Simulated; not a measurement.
# F3KMn, r2SCAN +U with spin-orbit coupling: a self-consistent calculation at fixed positions

Program: an electronic-structure code (development build), plane waves with its own PAW datasets. The cell is strained, with displaced atoms. It was generated, and needn't be a real material.

## Input

Lengths are in Å, energies in eV and positions fractional. Keys for the starting density, mixing and convergence are left out.

```yaml
crystal:
  lattice:
    - [4.26707, 0.036211, -0.064859]
    - [0.036211, 4.252669, -0.009457]
    - [-0.064859, -0.009457, 4.320898]
  atoms:
    - { symbol: F, position: [0.501816, 0.062919, 0.052611] }
    - { symbol: F, position: [0.971577, 0.466454, 0.04101] }
    - { symbol: F, position: [0.983407, 0.037716, 0.455765] }
    - { symbol: K, position: [0.484392, 0.548262, 0.444527] }
    - { symbol: Mn, position: [0.005492, 0.019403, 0.004895], spin: 4.5, spin_axis: [-0.01501, -0.00219, 0.99988] }
kpoints:
  mp_grid: { grid: [4, 4, 4], shift: [0.0, 0.0, 0.5] }
magnetization:
  noncollinear: true
  spin_orbit: true
scf:
  occupations: { method: fermi_dirac }
hamiltonian:
  pseudopotentials: { kind: paw_fr }
  xc: r2scan
  hubbard:
    projectors: all-electron-ortho-atomic
    sites: [{ species: Mn, l: d, u_eff: 5.53 }]
basis:
  ecutwfc: 500
```

## Result

- Free energy: -7878.8790 eV per cell, -1575.7758 eV per atom (its zero depends on the PAW datasets)
- Energy extrapolated to zero smearing: -7878.8790 eV per cell
- Valence electrons: 45
- k-points at the start of the run: 64
- Spin: spinor wavefunctions
- Total spin moment of the cell: about (-0.1, 0.0, 5.0) μB

Electrons near each atom are the smooth valence density's integral over a sphere (radii in Å: F 0.96, K 1.40, Mn 1.40). The spheres may overlap, only waves up to 11 Å⁻¹ are summed, and the values aren't ionic charges. The spin moments are the program's own, under a smooth weight round each atom that overlaps its neighbours', so an atom can show some of a neighbour's spin and they needn't add up to the total.

| Atom | Electrons | Spin moment (x, y, z), μB |
|---|---|---|
| F 1 | 6.75 | 0.00, 0.00, 0.24 |
| F 2 | 6.77 | -0.01, 0.00, 0.33 |
| F 3 | 6.76 | 0.00, 0.00, 0.29 |
| K 4 | 7.82 | 0.00, 0.00, 0.00 |
| Mn 5 | 14.22 | -0.07, -0.01, 4.39 |

Eigenvalues of the Hubbard occupation matrices (spin and orbital together):

- Mn 5 3d: 0.02 0.02 0.02 0.06 0.06 0.99 0.99 1.00 1.00 1.00

Long-wave Fourier components of the smooth valence density, as its integral over the cell times exp(-iG·r), in electrons:

| h k l | d, Å | Re | Im |
|---|---|---|---|
| 0 0 1 | 4.319 | 12.0 | -8.08 |
| 1 0 0 | 4.265 | 11.8 | 0.82 |
| 0 1 0 | 4.252 | 11.6 | -4.82 |
| 1 0 -1 | 3.082 | 9.65 | 0.26 |
| 1 1 0 | 3.037 | 10.4 | -3.31 |
| 0 1 -1 | 3.036 | 10.1 | -4.18 |
| 0 1 1 | 3.024 | 8.33 | -5.03 |
| 1 0 1 | 2.990 | 9.94 | 0.86 |
| 1 -1 0 | 2.986 | 9.39 | 2.80 |
| 1 1 -1 | 2.513 | -7.88 | 0.40 |
| 1 -1 -1 | 2.478 | -8.42 | -3.78 |
| 1 1 1 | 2.457 | -8.37 | -0.34 |
| 1 -1 1 | 2.436 | -7.34 | -3.92 |
| 0 0 2 | 2.160 | 21.8 | -0.82 |

This state isn't known to be the ground state.
